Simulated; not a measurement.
# Mg4Zn8, r2SCAN: a self-consistent calculation at fixed positions

Program: an electronic-structure code (development build), plane waves with its own PAW datasets. The cell is strained, with displaced atoms. It was generated, and needn't be a real material.

## Input

Lengths are in Å, energies in eV and positions fractional. Keys for the starting density, mixing and convergence are left out.

```yaml
crystal:
  lattice:
    - [2.488794, 4.28302, 0.077417]
    - [-2.841789, 4.486822, 0.209149]
    - [-0.216911, 0.272428, 9.09215]
  atoms:
    - { symbol: Mg, position: [0.326518, 0.36611, 0.047575] }
    - { symbol: Mg, position: [0.633477, 0.649336, 0.550633] }
    - { symbol: Mg, position: [0.356108, 0.332987, 0.420197] }
    - { symbol: Mg, position: [0.662813, 0.604786, 0.931148] }
    - { symbol: Zn, position: [0.964071, 0.035598, 0.997212] }
    - { symbol: Zn, position: [0.970605, 0.989198, 0.473212] }
    - { symbol: Zn, position: [0.311733, 0.850241, 0.257589] }
    - { symbol: Zn, position: [0.187017, 0.157855, 0.736853] }
    - { symbol: Zn, position: [0.8025, 0.339267, 0.253883] }
    - { symbol: Zn, position: [0.657898, 0.229593, 0.766897] }
    - { symbol: Zn, position: [0.881266, 0.842623, 0.221257] }
    - { symbol: Zn, position: [0.171666, 0.587108, 0.765273] }
kpoints:
  mp_grid: { grid: [4, 4, 2], shift: [0.0, 0.0, 0.5] }
magnetization:
  spin_polarized: false
scf:
  occupations: { method: gaussian, width: 0.2045 }
  lower_state_search: "off"
hamiltonian:
  pseudopotentials: { kind: paw }
  xc: r2scan
basis:
  ecutwfc: 500
```

## Result

- Free energy: -34309.9758 eV per cell, -2859.1646 eV per atom (its zero depends on the PAW datasets)
- Energy extrapolated to zero smearing: -34309.9346 eV per cell
- Valence electrons: 136
- k-points at the start of the run: 16
- Spin: not polarised

Electrons near each atom are the smooth valence density's integral over a sphere (radii in Å: Mg 1.40, Zn 1.40). The spheres may overlap, only waves up to 11 Å⁻¹ are summed, and the values aren't ionic charges.

| Atom | Electrons |
|---|---|
| Mg 1 | 8.92 |
| Mg 2 | 8.83 |
| Mg 3 | 8.86 |
| Mg 4 | 8.92 |
| Zn 5 | 11.38 |
| Zn 6 | 11.32 |
| Zn 7 | 11.49 |
| Zn 8 | 11.37 |
| Zn 9 | 11.36 |
| Zn 10 | 11.52 |
| Zn 11 | 11.54 |
| Zn 12 | 11.43 |

Long-wave Fourier components of the smooth valence density, as its integral over the cell times exp(-iG·r), in electrons:

| h k l | d, Å | Re | Im |
|---|---|---|---|
| 0 0 1 | 9.071 | 3.11 | -2.07 |
| 0 1 0 | 4.702 | 3.17 | -8.45 |
| 0 0 2 | 4.536 | -16.4 | 7.70 |
| 1 0 0 | 4.394 | 10.8 | 0.80 |
| 1 1 0 | 4.369 | 23.6 | 3.43 |
| 0 1 1 | 4.303 | 8.23 | -12.6 |
| 0 1 -1 | 4.057 | -14.6 | 6.96 |
| 1 1 1 | 4.032 | -0.63 | -4.18 |
| 1 0 -1 | 3.966 | -3.37 | 6.68 |
| 1 0 1 | 3.944 | 9.53 | -2.95 |
| 1 1 -1 | 3.848 | 4.00 | 10.1 |
| 0 1 2 | 3.388 | 4.71 | 0.72 |
| 1 1 2 | 3.245 | -0.62 | 6.23 |
| 1 0 -2 | 3.167 | -3.27 | 8.04 |

This state isn't known to be the ground state.
